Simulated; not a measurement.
# VC5N5, a composed functional: a self-consistent calculation at fixed positions

Program: an electronic-structure code (development build), plane waves with its own PAW datasets. The system is an isolated atom, molecule or cluster in a periodic box.

## Input

Lengths are in Å, energies in eV and positions fractional. Keys for the starting density, mixing and convergence are left out.

```yaml
crystal:
  lattice:
    - [16.043307, 0.0, 0.0]
    - [0.0, 16.799808, 0.0]
    - [0.0, 0.0, 15.394962]
  atoms:
    - { symbol: V, position: [0.492356771, 0.494740422, 0.546605585], spin: 2 }
    - { symbol: C, position: [0.611974053, 0.508189974, 0.607743542] }
    - { symbol: "N", position: [0.673963586, 0.511051904, 0.648042331] }
    - { symbol: C, position: [0.487456716, 0.514779907, 0.414149836] }
    - { symbol: "N", position: [0.478103177, 0.521075336, 0.339767129] }
    - { symbol: C, position: [0.383810686, 0.478791348, 0.616720913] }
    - { symbol: "N", position: [0.326036414, 0.469500324, 0.660232871] }
    - { symbol: C, position: [0.478044327, 0.620122781, 0.558165255] }
    - { symbol: "N", position: [0.468358515, 0.688645126, 0.568295674] }
    - { symbol: C, position: [0.506995506, 0.378806534, 0.528614493] }
    - { symbol: "N", position: [0.514482087, 0.311354874, 0.526072214] }
kpoints:
  mp_grid: { grid: [1, 1, 1], shift: [0.0, 0.0, 0.0] }
magnetization:
  spin_polarized: true
scf:
  occupations: { method: methfessel_paxton, width: 0.0802 }
hamiltonian:
  pseudopotentials: { kind: paw }
  xc: { exchange: { slater: 0.76, pbe: 0.24 }, correlation: pbe }
basis:
  ecutwfc: 420
```

## Result

- Free energy: -5900.3047 eV per cell, -536.3913 eV per atom (its zero depends on the PAW datasets)
- Energy extrapolated to zero smearing: -5900.3047 eV per cell
- Valence electrons: 58
- k-points at the start of the run: 1
- Spin: collinear, with every site's spin moment under 0.01 μB

Electrons near each atom are the smooth valence density's integral over a sphere (radii in Å: V 1.40, C 1.06, N 1.02). The spheres may overlap, only waves up to 11 Å⁻¹ are summed, and the values aren't ionic charges.

| Atom | Electrons |
|---|---|
| V 1 | 12.38 |
| C 2 | 4.48 |
| N 3 | 5.11 |
| C 4 | 4.57 |
| N 5 | 5.14 |
| C 6 | 4.60 |
| N 7 | 5.15 |
| C 8 | 4.51 |
| N 9 | 5.11 |
| C 10 | 4.72 |
| N 11 | 5.18 |

Long-wave Fourier components of the smooth valence density, as its integral over the cell times exp(-iG·r), in electrons:

| h k l | d, Å | Re | Im |
|---|---|---|---|
| 0 1 0 | 16.800 | -48.3 | -0.30 |
| 1 0 0 | 16.043 | -49.3 | -2.56 |
| 0 0 1 | 15.395 | -46.3 | 15.6 |
| 1 1 0 | 11.603 | 40.4 | 1.98 |
| 1 -1 0 | 11.603 | 39.8 | 2.01 |
| 0 1 1 | 11.350 | 37.5 | -12.2 |
| 0 1 -1 | 11.350 | 37.6 | 13.7 |
| 1 0 1 | 11.108 | 41.1 | -8.04 |
| 1 0 -1 | 11.108 | 40.6 | 11.3 |
| 1 1 1 | 9.266 | -32.7 | 4.66 |
| 1 1 -1 | 9.266 | -33.5 | -8.21 |
| 1 -1 1 | 9.266 | -31.9 | 7.35 |
| 1 -1 -1 | 9.266 | -31.3 | -8.52 |
| 0 2 0 | 8.400 | 29.9 | 0.54 |

This state isn't known to be the ground state.
